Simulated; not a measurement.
# K4P4Na2In2, PBE: a self-consistent calculation at fixed positions

Program: an electronic-structure code (development build), plane waves with its own PAW datasets. The cell is a slab in vacuum. It was generated, and needn't be a real material.

## Input

Lengths are in Å, energies in eV and positions fractional. Keys for the starting density, mixing and convergence are left out.

```yaml
crystal:
  lattice:
    - [20.677666, 0.0, 0.0]
    - [0.127131, 6.628407, 0.0]
    - [0.0, 0.0, 19.69523566]
  atoms:
    - { symbol: K, position: [0.709284, 0.732878, 0.47297586] }
    - { symbol: K, position: [0.896503, 0.767788, 0.52978888] }
    - { symbol: K, position: [0.396899, 0.751227, 0.529081] }
    - { symbol: K, position: [0.209157, 0.756014, 0.47021112] }
    - { symbol: P, position: [0.442811, 0.222657, 0.48389822] }
    - { symbol: P, position: [0.165589, 0.296474, 0.5107177] }
    - { symbol: P, position: [0.661689, 0.219271, 0.51186438] }
    - { symbol: P, position: [0.943151, 0.281157, 0.48793434] }
    - { symbol: Na, position: [0.053499, 0.013349, 0.49364286] }
    - { symbol: Na, position: [0.554143, 0.507543, 0.49814209] }
    - { symbol: In, position: [0.549185, 0.998502, 0.50255181] }
    - { symbol: In, position: [0.052212, 0.507507, 0.50585573] }
kpoints:
  mp_grid: { grid: [1, 3, 1], shift: [0.0, 0.0, 0.0] }
magnetization:
  spin_polarized: false
scf:
  occupations: { method: fermi_dirac }
hamiltonian:
  pseudopotentials: { kind: paw }
  xc: pbe
basis:
  ecutwfc: 420
efield:
  axis: 3
  dipole_correction: true
```

## Result

- Free energy: -23338.4104 eV per cell, -1944.8675 eV per atom (its zero depends on the PAW datasets)
- Energy extrapolated to zero smearing: -23338.1271 eV per cell
- Valence electrons: 100
- k-points at the start of the run: 2
- Spin: not polarised

Electrons near each atom are the smooth valence density's integral over a sphere (radii in Å: K 1.40, P 1.39, Na 1.40, In 1.40). The spheres may overlap, only waves up to 11 Å⁻¹ are summed, and the values aren't ionic charges.

| Atom | Electrons |
|---|---|
| K 1 | 7.79 |
| K 2 | 7.79 |
| K 3 | 7.79 |
| K 4 | 7.79 |
| P 5 | 4.09 |
| P 6 | 4.08 |
| P 7 | 4.06 |
| P 8 | 4.07 |
| Na 9 | 8.25 |
| Na 10 | 8.25 |
| In 11 | 11.36 |
| In 12 | 11.35 |

Long-wave Fourier components of the smooth valence density, as its integral over the cell times exp(-iG·r), in electrons:

| h k l | d, Å | Re | Im |
|---|---|---|---|
| 1 0 0 | 20.674 | -0.17 | -0.25 |
| 0 0 1 | 19.695 | -97.6 | 0.15 |
| 1 0 1 | 14.260 | -0.05 | 0.32 |
| 1 0 -1 | 14.260 | 0.41 | 0.12 |
| 2 0 0 | 10.337 | 26.2 | -19.9 |
| 0 0 2 | 9.848 | 91.1 | -0.29 |
| 2 0 1 | 9.153 | -28.8 | 22.2 |
| 2 0 -1 | 9.153 | -23.1 | 17.4 |
| 1 0 2 | 8.890 | 0.22 | -0.31 |
| 1 0 -2 | 8.890 | -0.62 | 0.05 |
| 2 0 2 | 7.130 | 30.7 | -24.0 |
| 2 0 -2 | 7.130 | 19.8 | -14.7 |
| 3 0 0 | 6.891 | -0.51 | -0.03 |
| 0 1 0 | 6.628 | -0.17 | 12.8 |

This state isn't known to be the ground state.
